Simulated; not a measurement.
# Cs3Se2O8H, a composed functional: a self-consistent calculation at fixed positions

Program: an electronic-structure code (development build), plane waves with its own PAW datasets. The cell matches entry 2100809 of the Crystallography Open Database, at 1.013 times its volume per atom.

## Input

Lengths are in Å, energies in eV and positions fractional. Keys for the starting density, mixing and convergence are left out.

```yaml
crystal:
  lattice:
    - [5.469265, 3.205399, 0.0]
    - [5.469265, -3.205399, 0.0]
    - [3.24026, 0.0, -7.842034]
  atoms:
    - { symbol: Cs, position: [0.0, 0.0, 0.0] }
    - { symbol: Cs, position: [0.19761, 0.19761, 0.39275] }
    - { symbol: Cs, position: [0.80239, 0.80239, 0.60725] }
    - { symbol: Se, position: [0.42686, 0.42686, 0.76527] }
    - { symbol: Se, position: [0.57314, 0.57314, 0.23473] }
    - { symbol: O, position: [0.6978, 0.27512, 0.30896] }
    - { symbol: O, position: [0.72488, 0.3022, 0.69104] }
    - { symbol: O, position: [0.3022, 0.72488, 0.69104] }
    - { symbol: O, position: [0.27512, 0.6978, 0.30896] }
    - { symbol: O, position: [0.3905, 0.3905, 0.9789] }
    - { symbol: O, position: [0.6095, 0.6095, 0.0211] }
    - { symbol: O, position: [0.28748, 0.28748, 0.7374] }
    - { symbol: O, position: [0.71252, 0.71252, 0.2626] }
    - { symbol: H, position: [0.5, 0.5, 0.0] }
kpoints:
  mp_grid: { grid: [4, 4, 3], shift: [0.0, 0.0, 0.0] }
magnetization:
  spin_polarized: false
scf:
  occupations: { method: fermi_dirac, width: 0.0165 }
  lower_state_search: "off"
hamiltonian:
  pseudopotentials: { kind: paw }
  xc: { exchange: { rpbe: 0.61, b88: 0.39 }, correlation: pbe }
basis:
  ecutwfc: 420
```

## Result

- Free energy: -32576.8530 eV per cell, -2326.9181 eV per atom (its zero depends on the PAW datasets)
- Energy extrapolated to zero smearing: -32576.8530 eV per cell
- Valence electrons: 108
- k-points at the start of the run: 17
- Spin: not polarised

Electrons near each atom are the smooth valence density's integral over a sphere (radii in Å: Cs 1.40, Se 1.40, O 0.95, H 0.66). The spheres may overlap, only waves up to 11 Å⁻¹ are summed, and the values aren't ionic charges.

| Atom | Electrons |
|---|---|
| Cs 1 | 6.72 |
| Cs 2 | 6.71 |
| Cs 3 | 6.71 |
| Se 4 | 18.27 |
| Se 5 | 18.27 |
| O 6 | 5.79 |
| O 7 | 5.79 |
| O 8 | 5.79 |
| O 9 | 5.79 |
| O 10 | 5.80 |
| O 11 | 5.80 |
| O 12 | 5.79 |
| O 13 | 5.79 |
| H 14 | 0.71 |

Long-wave Fourier components of the smooth valence density, as its integral over the cell times exp(-iG·r), in electrons:

| h k l | d, Å | Re | Im |
|---|---|---|---|
| 0 0 1 | 7.842 | 1.64 | 0.00 |
| 0 1 0 | 5.414 | -31.5 | 0.00 |
| 1 0 0 | 5.414 | -31.5 | 0.00 |
| 1 1 1 | 5.261 | -18.1 | 0.00 |
| 1 1 0 | 5.055 | 27.6 | 0.00 |
| 0 1 1 | 4.954 | 9.68 | 0.00 |
| 1 0 1 | 4.954 | 9.68 | 0.00 |
| 0 1 -1 | 4.082 | -22.0 | 0.00 |
| 1 0 -1 | 4.082 | -22.0 | 0.00 |
| 0 0 2 | 3.921 | -31.9 | 0.00 |
| 1 1 2 | 3.903 | -17.1 | 0.00 |
| 1 1 -1 | 3.660 | 31.1 | 0.00 |
| 0 1 2 | 3.538 | 32.4 | 0.00 |
| 1 0 2 | 3.538 | 32.4 | 0.00 |

This state isn't known to be the ground state.
